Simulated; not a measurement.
# C2B3Tb2Ni4, PBE: a self-consistent calculation at fixed positions

Program: an electronic-structure code (development build), plane waves with its own PAW datasets. The cell is a crystal's, with a point defect. It was generated, and needn't be a real material.

## Input

Lengths are in Å, energies in eV and positions fractional. Keys for the starting density, mixing and convergence are left out.

```yaml
crystal:
  lattice:
    - [-0.029243, 7.150391, 0.196733]
    - [3.551975, -0.014622, -0.09353]
    - [1.90641, 1.635431, -5.373554]
  atoms:
    - { symbol: C, position: [0.985709, 0.004338, 0.997372] }
    - { symbol: C, position: [0.501135, 0.988313, 0.995285] }
    - { symbol: B, position: [0.085868, 0.153534, 0.721671] }
    - { symbol: B, position: [0.564415, 0.124114, 0.737073] }
    - { symbol: B, position: [0.924846, 0.839567, 0.281083] }
    - { symbol: Tb, position: [0.235527, 0.538672, 0.996922] }
    - { symbol: Tb, position: [0.746231, 0.534909, 0.00063] }
    - { symbol: Ni, position: [0.387183, 0.245858, 0.485285] }
    - { symbol: Ni, position: [0.876929, 0.275099, 0.492813] }
    - { symbol: Ni, position: [0.10934, 0.72786, 0.521209] }
    - { symbol: Ni, position: [0.631041, 0.780408, 0.483328] }
kpoints:
  mp_grid: { grid: [3, 5, 4], shift: [0.0, 0.0, 0.0] }
magnetization:
  spin_polarized: false
scf:
  occupations: { method: fermi_dirac }
  lower_state_search: "off"
hamiltonian:
  pseudopotentials: { kind: paw }
  xc: pbe
basis:
  ecutwfc: 420
```

## Result

- Free energy: -44207.8867 eV per cell, -4018.8988 eV per atom (its zero depends on the PAW datasets)
- Energy extrapolated to zero smearing: -44207.0597 eV per cell
- Valence electrons: 127
- k-points at the start of the run: 31
- Spin: not polarised

Electrons near each atom are the smooth valence density's integral over a sphere (radii in Å: C 1.06, B 1.15, Tb 1.40, Ni 1.38). The spheres may overlap, only waves up to 11 Å⁻¹ are summed, and the values aren't ionic charges.

| Atom | Electrons |
|---|---|
| C 1 | 4.21 |
| C 2 | 3.96 |
| B 3 | 3.32 |
| B 4 | 3.44 |
| B 5 | 3.35 |
| Tb 6 | 16.94 |
| Tb 7 | 17.02 |
| Ni 8 | 17.59 |
| Ni 9 | 18.03 |
| Ni 10 | 17.94 |
| Ni 11 | 17.77 |

Long-wave Fourier components of the smooth valence density, as its integral over the cell times exp(-iG·r), in electrons:

| h k l | d, Å | Re | Im |
|---|---|---|---|
| 1 0 0 | 6.889 | 4.09 | 3.78 |
| 0 0 1 | 5.364 | -27.6 | 1.00 |
| 1 0 1 | 4.923 | 3.39 | -0.83 |
| 1 0 -1 | 3.770 | -3.74 | -3.34 |
| 2 0 0 | 3.445 | -12.8 | -3.62 |
| 0 1 1 | 3.422 | -17.2 | 7.07 |
| 2 0 1 | 3.335 | -18.0 | -1.54 |
| 0 1 0 | 3.318 | -17.3 | 4.67 |
| 1 1 1 | 3.146 | 4.64 | -1.35 |
| 1 -1 0 | 3.119 | -4.32 | -1.19 |
| 1 -1 -1 | 2.989 | 2.13 | 4.63 |
| 1 1 0 | 2.875 | -6.53 | 4.57 |
| 1 0 2 | 2.763 | -2.87 | -3.23 |
| 0 0 2 | 2.682 | 72.6 | 3.16 |

This state isn't known to be the ground state.
